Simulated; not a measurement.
# Te4In2Ag2, a composed functional: a self-consistent calculation at fixed positions

Program: an electronic-structure code (development build), plane waves with its own PAW datasets. The cell is strained, with displaced atoms. It was generated, and needn't be a real material.

## Input

Lengths are in Å, energies in eV and positions fractional. Keys for the starting density, mixing and convergence are left out.

```yaml
crystal:
  lattice:
    - [0.013182, 6.416253, -0.003619]
    - [6.416662, 0.013182, 0.003271]
    - [3.211715, 3.218266, -6.289174]
  atoms:
    - { symbol: Te, position: [0.389232, 0.382665, 0.746569] }
    - { symbol: Te, position: [0.575113, 0.122312, 0.255347] }
    - { symbol: Te, position: [0.922196, 0.820841, 0.771351] }
    - { symbol: Te, position: [0.111414, 0.602092, 0.250101] }
    - { symbol: In, position: [0.498377, 0.489171, 0.010183] }
    - { symbol: In, position: [0.304338, 0.770673, 0.513829] }
    - { symbol: Ag, position: [0.983218, 0.021948, 0.040841] }
    - { symbol: Ag, position: [0.747435, 0.257311, 0.478273] }
kpoints:
  mp_grid: { grid: [2, 2, 2], shift: [0, 0, 0] }
magnetization:
  spin_polarized: false
scf:
  occupations: { method: gaussian, width: 0.0308 }
hamiltonian:
  pseudopotentials: { kind: paw }
  xc:
    exchange: pbe
    correlation: pbe
    exx: { coeff: 0.183, omega: 0.317 }
basis:
  ecutwfc: 420
```

## Result

The hybrid ran on the mesh above. Its free energy and density were then corrected to a 3×3×3 mesh, by adding the change that a PBE run showed between the two meshes.

- Free energy: -54320.0192 eV per cell, -6790.0024 eV per atom (its zero depends on the PAW datasets)
- Valence electrons: 128
- k-points at the start of the run: 8
- Spin: not polarised

Electrons near each atom are the smooth valence density's integral over a sphere (radii in Å: Te 1.40, In 1.40, Ag 1.40). The spheres may overlap, only waves up to 11 Å⁻¹ are summed, and the values aren't ionic charges.

| Atom | Electrons |
|---|---|
| Te 1 | 14.24 |
| Te 2 | 14.47 |
| Te 3 | 14.21 |
| Te 4 | 14.17 |
| In 5 | 11.58 |
| In 6 | 11.79 |
| Ag 7 | 18.02 |
| Ag 8 | 18.06 |

Long-wave Fourier components of the smooth valence density, as its integral over the cell times exp(-iG·r), in electrons:

| h k l | d, Å | Re | Im |
|---|---|---|---|
| 0 0 1 | 6.289 | 0.71 | -6.52 |
| 0 1 0 | 5.718 | 1.12 | -7.25 |
| 1 0 1 | 5.718 | 14.8 | -4.74 |
| 0 1 1 | 5.713 | -2.75 | -1.23 |
| 1 0 0 | 5.713 | 2.04 | 3.37 |
| 1 1 1 | 4.546 | 0.17 | 8.18 |
| 1 -1 0 | 4.528 | -2.11 | -6.42 |
| 1 1 2 | 3.685 | 43.8 | -52.7 |
| 1 1 0 | 3.684 | 40.2 | 38.9 |
| 1 -1 1 | 3.677 | 51.1 | 39.5 |
| 1 -1 -1 | 3.672 | 41.2 | -37.2 |
| 1 0 2 | 3.512 | -5.20 | 7.66 |
| 0 1 -1 | 3.511 | 11.6 | 10.1 |
| 0 1 2 | 3.508 | 10.3 | -12.5 |

This state isn't known to be the ground state.
